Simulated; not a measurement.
# Se2TlPd2, PBEsol: a self-consistent calculation at fixed positions

Program: an electronic-structure code (development build), plane waves with its own PAW datasets. The cell is a known structure type with other elements put in, then strained and with its atoms displaced. It was generated, and needn't be a real material.

## Input

Lengths are in Å, energies in eV and positions fractional. Keys for the starting density, mixing and convergence are left out.

```yaml
crystal:
  lattice:
    - [0.009118, 3.967626, 0.005748]
    - [3.96593, 0.009118, -0.004581]
    - [1.995426, 1.978456, -6.872922]
  atoms:
    - { symbol: Se, position: [0.402049, 0.350433, 0.276216] }
    - { symbol: Se, position: [0.633648, 0.670779, 0.712353] }
    - { symbol: Tl, position: [0.972381, 0.988014, 0.009096] }
    - { symbol: Pd, position: [0.716645, 0.293437, 0.496743] }
    - { symbol: Pd, position: [0.269446, 0.747555, 0.456123] }
kpoints:
  mp_grid: { grid: [5, 5, 3], shift: [0.0, 0.5, 0.0] }
magnetization:
  spin_polarized: false
scf:
  occupations: { method: fermi_dirac }
  lower_state_search: "off"
hamiltonian:
  pseudopotentials: { kind: paw }
  xc: pbesol
basis:
  ecutwfc: 420
```

## Result

- Free energy: -35957.7890 eV per cell, -7191.5578 eV per atom (its zero depends on the PAW datasets)
- Energy extrapolated to zero smearing: -35957.7164 eV per cell
- Valence electrons: 81
- k-points at the start of the run: 38
- Spin: not polarised

Electrons near each atom are the smooth valence density's integral over a sphere (radii in Å: Se 1.40, Tl 1.40, Pd 1.40). The spheres may overlap, only waves up to 11 Å⁻¹ are summed, and the values aren't ionic charges.

| Atom | Electrons |
|---|---|
| Se 1 | 15.39 |
| Se 2 | 15.03 |
| Tl 3 | 11.14 |
| Pd 4 | 17.59 |
| Pd 5 | 17.57 |

Long-wave Fourier components of the smooth valence density, as its integral over the cell times exp(-iG·r), in electrons:

| h k l | d, Å | Re | Im |
|---|---|---|---|
| 0 0 1 | 6.873 | -26.8 | -5.64 |
| 1 0 0 | 3.815 | -14.4 | 3.35 |
| 0 1 1 | 3.813 | -2.01 | 0.82 |
| 1 0 1 | 3.809 | -2.88 | 2.10 |
| 0 1 0 | 3.808 | -8.59 | 2.05 |
| 0 0 2 | 3.437 | 9.89 | 4.80 |
| 1 0 -1 | 3.004 | 30.5 | -1.68 |
| 0 1 2 | 3.002 | 15.7 | -1.71 |
| 0 1 -1 | 2.995 | 27.3 | -1.27 |
| 1 0 2 | 2.995 | 29.2 | 0.29 |
| 1 1 1 | 2.811 | 4.97 | -3.14 |
| 1 -1 0 | 2.799 | 5.66 | -3.87 |
| 1 1 0 | 2.603 | 22.9 | 0.28 |
| 1 1 2 | 2.602 | 20.7 | 5.48 |

This state isn't known to be the ground state.
